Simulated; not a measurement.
# Se2CrNa, PBE: a self-consistent calculation at fixed positions

Program: an electronic-structure code (development build), plane waves with its own PAW datasets. The cell is a known structure type with other elements put in, at an estimated volume. It was generated, and needn't be a real material.

## Input

Lengths are in Å, energies in eV and positions fractional. Keys for the starting density, mixing and convergence are left out.

```yaml
crystal:
  lattice:
    - [0.0, 3.612017, 0.0]
    - [3.128397, -1.806009, 0.0]
    - [-1.041301, 1.806009, -7.024296]
  atoms:
    - { symbol: Se, position: [0.77273, 0.72715, 0.18169] }
    - { symbol: Se, position: [0.22727, 0.27285, 0.81831] }
    - { symbol: Cr, position: [0.5, 0.0, 0.0] }
    - { symbol: Na, position: [0.0, 0.5, 0.5] }
kpoints:
  mp_grid: { grid: [6, 6, 3], shift: [0.5, 0.5, 0.0] }
magnetization:
  spin_polarized: false
scf:
  occupations: { method: fermi_dirac, width: 0.0556 }
  lower_state_search: "off"
hamiltonian:
  pseudopotentials: { kind: paw }
  xc: pbe
basis:
  ecutwfc: 420
```

## Result

- Free energy: -15804.0493 eV per cell, -3951.0123 eV per atom (its zero depends on the PAW datasets)
- Energy extrapolated to zero smearing: -15804.0112 eV per cell
- Valence electrons: 55
- k-points at the start of the run: 54
- Spin: not polarised

Electrons near each atom are the smooth valence density's integral over a sphere (radii in Å: Se 1.40, Cr 1.40, Na 1.40). The spheres may overlap, only waves up to 11 Å⁻¹ are summed, and the values aren't ionic charges.

| Atom | Electrons |
|---|---|
| Se 1 | 15.22 |
| Se 2 | 15.22 |
| Cr 3 | 13.63 |
| Na 4 | 8.28 |

Long-wave Fourier components of the smooth valence density, as its integral over the cell times exp(-iG·r), in electrons:

| h k l | d, Å | Re | Im |
|---|---|---|---|
| 0 0 1 | 7.024 | 16.9 | 0.00 |
| 0 0 2 | 3.512 | 1.56 | 0.00 |
| 0 1 0 | 3.095 | -0.29 | 0.00 |
| 1 0 0 | 3.094 | 0.28 | 0.00 |
| 1 -1 1 | 3.094 | 0.27 | 0.00 |
| 1 0 1 | 2.999 | 4.91 | 0.00 |
| 1 -1 0 | 2.999 | 4.91 | 0.00 |
| 0 1 -1 | 2.999 | -4.91 | 0.00 |
| 0 1 1 | 2.690 | 32.0 | 0.00 |
| 1 0 -1 | 2.690 | -32.0 | 0.00 |
| 1 -1 2 | 2.690 | -32.0 | 0.00 |
| 1 0 2 | 2.512 | 10.5 | 0.00 |
| 1 -1 -1 | 2.512 | 10.5 | 0.00 |
| 0 1 -2 | 2.512 | -10.4 | 0.00 |

This state isn't known to be the ground state.
